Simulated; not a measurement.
# O6I2, PBE: a self-consistent calculation at fixed positions

Program: an electronic-structure code (development build), plane waves with its own PAW datasets. The cell is a known structure type with other elements put in, at an estimated volume. It was generated, and needn't be a real material.

## Input

Lengths are in Å, energies in eV and positions fractional. Keys for the starting density, mixing and convergence are left out.

```yaml
crystal:
  lattice:
    - [2.711164, 3.726257, 0.0]
    - [2.711164, -3.726257, 0.0]
    - [0.0, 0.0, -6.757762]
  atoms:
    - { symbol: O, position: [0.1177, 0.8823, 0.032] }
    - { symbol: O, position: [0.8823, 0.1177, 0.532] }
    - { symbol: O, position: [0.5642, 0.4358, 0.7832] }
    - { symbol: O, position: [0.4358, 0.5642, 0.2832] }
    - { symbol: O, position: [0.2412, 0.7588, 0.6948] }
    - { symbol: O, position: [0.7588, 0.2412, 0.1948] }
    - { symbol: I, position: [0.3415, 0.6585, 0.928] }
    - { symbol: I, position: [0.6585, 0.3415, 0.428] }
kpoints:
  mp_grid: { grid: [4, 4, 3], shift: [0.0, 0.0, 0.0] }
magnetization:
  spin_polarized: false
scf:
  occupations: { method: fermi_dirac }
  lower_state_search: "off"
hamiltonian:
  pseudopotentials: { kind: paw }
  xc: pbe
basis:
  ecutwfc: 420
```

## Result

- Free energy: -18411.1235 eV per cell, -2301.3904 eV per atom (its zero depends on the PAW datasets)
- Energy extrapolated to zero smearing: -18411.0187 eV per cell
- Valence electrons: 70
- k-points at the start of the run: 14
- Spin: not polarised

Electrons near each atom are the smooth valence density's integral over a sphere (radii in Å: O 0.95, I 1.40). The spheres may overlap, only waves up to 11 Å⁻¹ are summed, and the values aren't ionic charges.

| Atom | Electrons |
|---|---|
| O 1 | 5.60 |
| O 2 | 5.60 |
| O 3 | 5.54 |
| O 4 | 5.54 |
| O 5 | 5.69 |
| O 6 | 5.69 |
| I 7 | 15.98 |
| I 8 | 15.98 |

Long-wave Fourier components of the smooth valence density, as its integral over the cell times exp(-iG·r), in electrons:

| h k l | d, Å | Re | Im |
|---|---|---|---|
| 0 1 0 | 4.385 | -14.9 | 0.00 |
| 1 0 0 | 4.385 | -14.9 | 0.00 |
| 1 -1 0 | 3.726 | -11.4 | 0.00 |
| 0 1 1 | 3.678 | -12.5 | 19.5 |
| 0 1 -1 | 3.678 | 12.5 | 19.5 |
| 1 0 1 | 3.678 | 12.5 | -19.5 |
| 1 0 -1 | 3.678 | -12.5 | -19.5 |
| 0 0 2 | 3.379 | 5.88 | 10.9 |
| 1 -1 1 | 3.263 | -2.65 | 6.89 |
| 1 -1 -1 | 3.263 | 2.65 | 6.89 |
| 1 1 0 | 2.711 | 43.1 | 0.00 |
| 0 1 2 | 2.676 | 5.90 | -13.3 |
| 0 1 -2 | 2.676 | 5.90 | 13.3 |
| 1 0 2 | 2.676 | 5.90 | -13.3 |

This state isn't known to be the ground state.
